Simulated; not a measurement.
# Se4Pb2, r2SCAN: a self-consistent calculation at fixed positions

Program: an electronic-structure code (development build), plane waves with its own PAW datasets. The cell is a known structure type with other elements put in, at an estimated volume. It was generated, and needn't be a real material.

## Input

Lengths are in Å, energies in eV and positions fractional. Keys for the starting density, mixing and convergence are left out.

```yaml
crystal:
  lattice:
    - [4.228265, 0.0, 0.0]
    - [0.0, 4.228265, 0.0]
    - [0.0, 0.0, 8.639246]
  atoms:
    - { symbol: Se, position: [0.0, 0.0, 0.0] }
    - { symbol: Se, position: [0.5, 0.5, 0.0] }
    - { symbol: Se, position: [0.5, 0.0, 0.63] }
    - { symbol: Se, position: [0.0, 0.5, 0.37] }
    - { symbol: Pb, position: [0.5, 0.0, 0.27] }
    - { symbol: Pb, position: [0.0, 0.5, 0.73] }
kpoints:
  mp_grid: { grid: [4, 4, 2], shift: [0.0, 0.0, 0.5] }
magnetization:
  spin_polarized: false
scf:
  occupations: { method: fermi_dirac }
  lower_state_search: "off"
hamiltonian:
  pseudopotentials: { kind: paw }
  xc: r2scan
basis:
  ecutwfc: 500
```

## Result

- Free energy: -45755.0162 eV per cell, -7625.8360 eV per atom (its zero depends on the PAW datasets)
- Energy extrapolated to zero smearing: -45754.9303 eV per cell
- Valence electrons: 92
- k-points at the start of the run: 6
- Spin: not polarised

Electrons near each atom are the smooth valence density's integral over a sphere (radii in Å: Se 1.40, Pb 1.40). The spheres may overlap, only waves up to 11 Å⁻¹ are summed, and the values aren't ionic charges.

| Atom | Electrons |
|---|---|
| Se 1 | 14.80 |
| Se 2 | 14.80 |
| Se 3 | 14.90 |
| Se 4 | 14.90 |
| Pb 5 | 11.84 |
| Pb 6 | 11.84 |

Long-wave Fourier components of the smooth valence density, as the integral over the cell of the density times exp(-iG·r), in electrons:

| h k l | d, Å | Re | Im |
|---|---|---|---|
| 0 0 1 | 8.639 | 6.24 | 0.00 |
| 0 0 2 | 4.320 | 5.07 | 0.00 |
| 0 1 1 | 3.798 | 0.00 | 0.06 |
| 0 1 -1 | 3.798 | 0.00 | -0.06 |
| 1 0 1 | 3.798 | 0.00 | -0.06 |
| 1 0 -1 | 3.798 | 0.00 | 0.06 |
| 0 1 2 | 3.022 | 0.00 | -18.1 |
| 0 1 -2 | 3.022 | 0.00 | 18.1 |
| 1 0 2 | 3.022 | 0.00 | 18.1 |
| 1 0 -2 | 3.022 | 0.00 | -18.1 |
| 1 1 0 | 2.990 | -14.8 | 0.00 |
| 1 -1 0 | 2.990 | -14.8 | 0.00 |
| 0 0 3 | 2.880 | 42.4 | 0.00 |
| 1 1 1 | 2.825 | 36.9 | 0.00 |

This state isn't known to be the ground state.
